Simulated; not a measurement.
# Sc8Pt4, a composed functional: a self-consistent calculation at fixed positions

Program: an electronic-structure code (development build), plane waves with its own PAW datasets. The cell matches entry 2106085 of the Crystallography Open Database, at 0.997 times its volume per atom.

## Input

Lengths are in Å, energies in eV and positions fractional. Keys for the starting density, mixing and convergence are left out.

```yaml
crystal:
  lattice:
    - [6.58442827, 0.0, 0.0]
    - [0.0, 4.48584153, 0.0]
    - [0.0, 0.0, 8.19657439]
  atoms:
    - { symbol: Sc, position: [0.983, 0.25, 0.675] }
    - { symbol: Sc, position: [0.517, 0.75, 0.175] }
    - { symbol: Sc, position: [0.483, 0.25, 0.825] }
    - { symbol: Sc, position: [0.017, 0.75, 0.325] }
    - { symbol: Sc, position: [0.852, 0.25, 0.074] }
    - { symbol: Sc, position: [0.648, 0.75, 0.574] }
    - { symbol: Sc, position: [0.352, 0.25, 0.426] }
    - { symbol: Sc, position: [0.148, 0.75, 0.926] }
    - { symbol: Pt, position: [0.257, 0.25, 0.103] }
    - { symbol: Pt, position: [0.243, 0.75, 0.603] }
    - { symbol: Pt, position: [0.757, 0.25, 0.397] }
    - { symbol: Pt, position: [0.743, 0.75, 0.897] }
kpoints:
  mp_grid: { grid: [3, 4, 3], shift: [0.5, 0.0, 0.5] }
magnetization:
  spin_polarized: false
scf:
  occupations: { method: fermi_dirac, width: 0.094 }
  lower_state_search: "off"
hamiltonian:
  pseudopotentials: { kind: paw }
  xc: { exchange: slater, correlation: lyp }
basis:
  ecutwfc: 420
```

## Result

- Free energy: -65112.3600 eV per cell, -5426.0300 eV per atom (its zero depends on the PAW datasets)
- Energy extrapolated to zero smearing: -65112.1762 eV per cell
- Valence electrons: 160
- k-points at the start of the run: 12
- Spin: not polarised

Electrons near each atom are the smooth valence density's integral over a sphere (radii in Å: Sc 1.40, Pt 1.40). The spheres may overlap, only waves up to 11 Å⁻¹ are summed, and the values aren't ionic charges.

| Atom | Electrons |
|---|---|
| Sc 1 | 9.52 |
| Sc 2 | 9.52 |
| Sc 3 | 9.52 |
| Sc 4 | 9.52 |
| Sc 5 | 9.71 |
| Sc 6 | 9.71 |
| Sc 7 | 9.71 |
| Sc 8 | 9.71 |
| Pt 9 | 17.07 |
| Pt 10 | 17.07 |
| Pt 11 | 17.07 |
| Pt 12 | 17.07 |

Long-wave Fourier components of the smooth valence density, as its integral over the cell times exp(-iG·r), in electrons:

| h k l | d, Å | Re | Im |
|---|---|---|---|
| 1 0 1 | 5.133 | 0.85 | 0.00 |
| 1 0 -1 | 5.133 | 0.85 | 0.00 |
| 0 0 2 | 4.098 | 15.3 | 0.00 |
| 0 1 1 | 3.935 | -18.6 | 0.00 |
| 0 1 -1 | 3.935 | 18.6 | 0.00 |
| 1 0 2 | 3.479 | -26.6 | 0.00 |
| 1 0 -2 | 3.479 | 26.6 | 0.00 |
| 1 1 1 | 3.378 | -19.7 | 0.00 |
| 1 1 -1 | 3.378 | -19.7 | 0.00 |
| 1 -1 1 | 3.378 | 19.7 | 0.00 |
| 1 -1 -1 | 3.378 | 19.7 | 0.00 |
| 2 0 0 | 3.292 | -28.2 | 0.00 |
| 2 0 1 | 3.055 | 8.55 | 0.00 |
| 2 0 -1 | 3.055 | -8.55 | 0.00 |

This state isn't known to be the ground state.
